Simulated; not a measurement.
# K2Gd2S3Se, a composed functional: a self-consistent calculation at fixed positions

Program: an electronic-structure code (development build), plane waves with its own PAW datasets. The cell is a crystal's, with a point defect. It was generated, and needn't be a real material.

## Input

Lengths are in Å, energies in eV and positions fractional. Keys for the starting density, mixing and convergence are left out.

```yaml
crystal:
  lattice:
    - [6.260349, 3.799458, -0.16136]
    - [-2.003823, 3.655766, 0.061519]
    - [1.887098, 1.278485, 7.677358]
  atoms:
    - { symbol: K, position: [0.99772, 0.003491, 0.00212] }
    - { symbol: K, position: [0.493922, 0.497078, 0.005846] }
    - { symbol: Gd, position: [0.999457, 0.495115, 0.50792] }
    - { symbol: Gd, position: [0.515276, 0.999877, 0.494465] }
    - { symbol: S, position: [0.263601, 0.490358, 0.719985] }
    - { symbol: Se, position: [0.757264, 0.003977, 0.728129] }
    - { symbol: S, position: [0.239776, 0.994569, 0.270211] }
    - { symbol: S, position: [0.752424, 0.509444, 0.275893] }
kpoints:
  mp_grid: { grid: [3, 4, 3], shift: [0.5, 0.0, 0.5] }
magnetization:
  spin_polarized: false
scf:
  occupations: { method: fermi_dirac }
  lower_state_search: standard
hamiltonian:
  pseudopotentials: { kind: paw }
  xc: { exchange: r2scan, correlation: pbesol }
basis:
  ecutwfc: 500
```

## Result

- Free energy: -30016.1446 eV per cell, -3752.0181 eV per atom (its zero depends on the PAW datasets)
- Energy extrapolated to zero smearing: -30015.9975 eV per cell
- Valence electrons: 88
- k-points at the start of the run: 19
- Spin: not polarised

Electrons near each atom are the smooth valence density's integral over a sphere (radii in Å: K 1.40, Gd 1.40, S 1.32, Se 1.40). The spheres may overlap, only waves up to 11 Å⁻¹ are summed, and the values aren't ionic charges.

| Atom | Electrons |
|---|---|
| K 1 | 7.85 |
| K 2 | 7.85 |
| Gd 3 | 15.61 |
| Gd 4 | 15.59 |
| S 5 | 5.29 |
| Se 6 | 15.12 |
| S 7 | 5.27 |
| S 8 | 5.31 |

Long-wave Fourier components of the smooth valence density, as its integral over the cell times exp(-iG·r), in electrons:

| h k l | d, Å | Re | Im |
|---|---|---|---|
| 0 0 1 | 7.723 | -20.9 | 9.35 |
| 1 0 0 | 7.063 | 0.74 | 10.9 |
| 1 0 1 | 6.062 | -9.50 | -1.64 |
| 1 0 -1 | 4.642 | 8.94 | -3.93 |
| 0 1 0 | 4.163 | 8.97 | -0.84 |
| 0 0 2 | 3.861 | 14.0 | -3.66 |
| 1 0 2 | 3.837 | 1.17 | -9.21 |
| 0 1 1 | 3.712 | 0.00 | 7.95 |
| 1 1 0 | 3.642 | -11.2 | 9.72 |
| 0 1 -1 | 3.619 | -1.76 | -7.60 |
| 2 0 1 | 3.586 | -10.7 | -6.03 |
| 1 -1 0 | 3.534 | -11.0 | 10.4 |
| 2 0 0 | 3.531 | 12.6 | -0.21 |
| 1 1 1 | 3.521 | 12.8 | -1.37 |

This state isn't known to be the ground state.
